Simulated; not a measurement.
# NiCa15S16, r2SCAN +U: a self-consistent calculation at fixed positions

Program: an electronic-structure code (development build), plane waves with its own PAW datasets. The cell is a crystal's, with a point defect. It was generated, and needn't be a real material.

## Input

Lengths are in Å, energies in eV and positions fractional. Keys for the starting density, mixing and convergence are left out.

```yaml
crystal:
  lattice:
    - [-5.73770312, 5.73770312, 5.73770312]
    - [5.73770312, -5.73770312, 5.73770312]
    - [5.73770312, 5.73770312, -5.73770312]
  atoms:
    - { symbol: Ni, position: [0.0, 0.0, 0.0], spin: 3.0 }
    - { symbol: Ca, position: [0.0, 0.25, 0.75] }
    - { symbol: Ca, position: [0.0, 0.5, 0.5] }
    - { symbol: Ca, position: [0.0, 0.75, 0.25] }
    - { symbol: Ca, position: [0.25, 0.0, 0.75] }
    - { symbol: Ca, position: [0.25, 0.25, 0.5] }
    - { symbol: Ca, position: [0.25, 0.5, 0.25] }
    - { symbol: Ca, position: [0.25, 0.75, 0.0] }
    - { symbol: Ca, position: [0.5, 0.0, 0.5] }
    - { symbol: Ca, position: [0.5, 0.25, 0.25] }
    - { symbol: Ca, position: [0.5, 0.5, 0.0] }
    - { symbol: Ca, position: [0.5, 0.75, 0.75] }
    - { symbol: Ca, position: [0.75, 0.0, 0.25] }
    - { symbol: Ca, position: [0.75, 0.25, 0.0] }
    - { symbol: Ca, position: [0.75, 0.5, 0.75] }
    - { symbol: Ca, position: [0.75, 0.75, 0.5] }
    - { symbol: S, position: [0.5, 0.5, 0.5] }
    - { symbol: S, position: [0.5, 0.75, 0.25] }
    - { symbol: S, position: [0.5, 0.0, 0.0] }
    - { symbol: S, position: [0.5, 0.25, 0.75] }
    - { symbol: S, position: [0.75, 0.5, 0.25] }
    - { symbol: S, position: [0.738551637, 0.738551637, 0.0] }
    - { symbol: S, position: [0.738551637, 0.0, 0.738551637] }
    - { symbol: S, position: [0.75, 0.25, 0.5] }
    - { symbol: S, position: [0.0, 0.5, 0.0] }
    - { symbol: S, position: [0.0, 0.738551637, 0.738551637] }
    - { symbol: S, position: [0.0, 0.0, 0.5] }
    - { symbol: S, position: [0.0, 0.261448363, 0.261448363] }
    - { symbol: S, position: [0.25, 0.5, 0.75] }
    - { symbol: S, position: [0.25, 0.75, 0.5] }
    - { symbol: S, position: [0.261448363, 0.0, 0.261448363] }
    - { symbol: S, position: [0.261448363, 0.261448363, 0.0] }
kpoints:
  mp_grid: { grid: [3, 3, 3], shift: [0.5, 0.5, 0.5] }
magnetization:
  spin_polarized: true
scf:
  occupations: { method: fermi_dirac }
hamiltonian:
  pseudopotentials: { kind: paw }
  xc: r2scan
  hubbard:
    projectors: all-electron-ortho-atomic
    sites: [{ species: Ni, l: d, u_eff: 6.01 }]
basis:
  ecutwfc: 500
total_charge: 1
```

## Result

- Free energy: -47740.1845 eV per cell, -1491.8808 eV per atom (its zero depends on the PAW datasets)
- Energy extrapolated to zero smearing: -47740.0715 eV per cell
- Valence electrons: 263
- k-points at the start of the run: 4
- Spin: collinear

Electrons near each atom are the smooth valence density's integral over a sphere (radii in Å: Ni 1.38, Ca 1.40, S 1.32). The spheres may overlap, only waves up to 11 Å⁻¹ are summed, and the values aren't ionic charges. The spin moments are the program's own, from other spheres that don't overlap.

| Atom | Electrons | Spin moment, μB |
|---|---|---|
| Ni 1 | 16.39 | 1.89 |
| Ca 2 | 8.40 | 0.00 |
| Ca 3 | 8.44 | 0.00 |
| Ca 4 | 8.40 | 0.00 |
| Ca 5 | 8.40 | 0.00 |
| Ca 6 | 8.40 | 0.00 |
| Ca 7 | 8.40 | 0.00 |
| Ca 8 | 8.40 | 0.00 |
| Ca 9 | 8.44 | 0.00 |
| Ca 10 | 8.40 | 0.00 |
| Ca 11 | 8.44 | 0.00 |
| Ca 12 | 8.40 | 0.00 |
| Ca 13 | 8.40 | 0.00 |
| Ca 14 | 8.40 | 0.00 |
| Ca 15 | 8.40 | 0.00 |
| Ca 16 | 8.40 | 0.00 |
| S 17 | 5.39 | 0.00 |
| S 18 | 5.38 | 0.00 |
| S 19 | 5.39 | 0.00 |
| S 20 | 5.38 | 0.00 |
| S 21 | 5.38 | 0.00 |
| S 22 | 5.35 | 0.01 |
| S 23 | 5.35 | 0.01 |
| S 24 | 5.38 | 0.00 |
| S 25 | 5.39 | 0.00 |
| S 26 | 5.35 | 0.01 |
| S 27 | 5.39 | 0.00 |
| S 28 | 5.35 | 0.01 |
| S 29 | 5.38 | 0.00 |
| S 30 | 5.38 | 0.00 |
| S 31 | 5.35 | 0.01 |
| S 32 | 5.35 | 0.01 |

Eigenvalues of the Hubbard occupation matrices (spin up; spin down):

- Ni 1 3d: 1.00 1.00 1.00 1.00 1.00; 0.07 0.07 1.00 1.00 1.00

Long-wave Fourier components of the smooth valence density, as its integral over the cell times exp(-iG·r), in electrons:

| h k l | d, Å | Re | Im |
|---|---|---|---|
| 0 0 1 | 8.114 | 6.48 | 0.00 |
| 0 1 0 | 8.114 | 6.48 | 0.00 |
| 0 1 -1 | 8.114 | 6.48 | 0.00 |
| 1 0 0 | 8.114 | 6.48 | 0.00 |
| 1 0 -1 | 8.114 | 6.48 | 0.00 |
| 1 -1 0 | 8.114 | 6.48 | 0.00 |
| 1 1 -1 | 5.738 | 8.20 | 0.00 |
| 1 -1 1 | 5.738 | 8.20 | 0.00 |
| 1 -1 -1 | 5.738 | 8.20 | 0.00 |
| 2 -1 0 | 4.685 | 6.90 | 0.00 |
| 0 1 1 | 4.685 | 6.90 | 0.00 |
| 0 1 -2 | 4.685 | 6.90 | 0.00 |
| 0 2 -1 | 4.685 | 6.90 | 0.00 |
| 1 0 1 | 4.685 | 6.90 | 0.00 |

This state isn't known to be the ground state.
